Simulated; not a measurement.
# Ti2Te2, ωPBEh: a self-consistent calculation at fixed positions

Program: an electronic-structure code (development build), plane waves with its own PAW datasets. The cell is a known structure type with other elements put in, at an estimated volume. It was generated, and needn't be a real material.

## Input

Lengths are in Å, energies in eV and positions fractional. Keys for the starting density, mixing and convergence are left out.

```yaml
crystal:
  lattice:
    - [4.006218, 0.0, 0.0]
    - [-2.003109, 3.46949, 0.0]
    - [0.0, 0.0, 6.250344]
  atoms:
    - { symbol: Ti, position: [0.0, 0.0, 0.0], spin: 1.0 }
    - { symbol: Ti, position: [0.0, 0.0, 0.5], spin: -1.0 }
    - { symbol: Te, position: [0.33333, 0.66667, 0.25] }
    - { symbol: Te, position: [0.66666, 0.33333, 0.75] }
kpoints:
  mp_grid: { grid: [5, 5, 3], shift: [0, 0, 0] }
magnetization:
  spin_polarized: true
scf:
  occupations: { method: fermi_dirac }
hamiltonian:
  pseudopotentials: { kind: paw }
  xc: wpbeh
basis:
  ecutwfc: 420
```

## Result

- Free energy: -18964.5401 eV per cell, -4741.1350 eV per atom (its zero depends on the PAW datasets)
- Energy extrapolated to zero smearing: -18964.5358 eV per cell
- Valence electrons: 56
- k-points at the start of the run: 12
- Spin: collinear
- Total spin moment of the cell: about 0.0 μB

Electrons near each atom are the smooth valence density's integral over a sphere (radii in Å: Ti 1.40, Te 1.40). The spheres may overlap, only waves up to 11 Å⁻¹ are summed, and the values aren't ionic charges. The spin moments are the program's own, from other spheres that don't overlap.

| Atom | Electrons | Spin moment, μB |
|---|---|---|
| Ti 1 | 10.92 | 1.38 |
| Ti 2 | 10.92 | -1.38 |
| Te 3 | 14.40 | 0.00 |
| Te 4 | 14.40 | 0.00 |

Long-wave Fourier components of the smooth valence density, as its integral over the cell times exp(-iG·r), in electrons:

| h k l | d, Å | Re | Im |
|---|---|---|---|
| 0 1 0 | 3.470 | 5.69 | 0.00 |
| 1 0 0 | 3.470 | 5.69 | 0.00 |
| 1 -1 0 | 3.470 | 5.73 | 0.00 |
| 0 0 2 | 3.125 | -4.52 | 0.00 |
| 1 0 1 | 3.034 | -16.5 | 0.00 |
| 1 0 -1 | 3.034 | 16.5 | 0.00 |
| 1 -1 1 | 3.034 | 16.4 | 0.00 |
| 1 -1 -1 | 3.034 | -16.4 | 0.00 |
| 0 1 1 | 3.034 | 16.5 | 0.00 |
| 0 1 -1 | 3.034 | -16.5 | 0.00 |
| 0 1 2 | 2.322 | 18.7 | 0.00 |
| 0 1 -2 | 2.322 | 18.7 | 0.00 |
| 1 0 2 | 2.322 | 18.7 | 0.00 |
| 1 0 -2 | 2.322 | 18.7 | 0.00 |

This state isn't known to be the ground state.
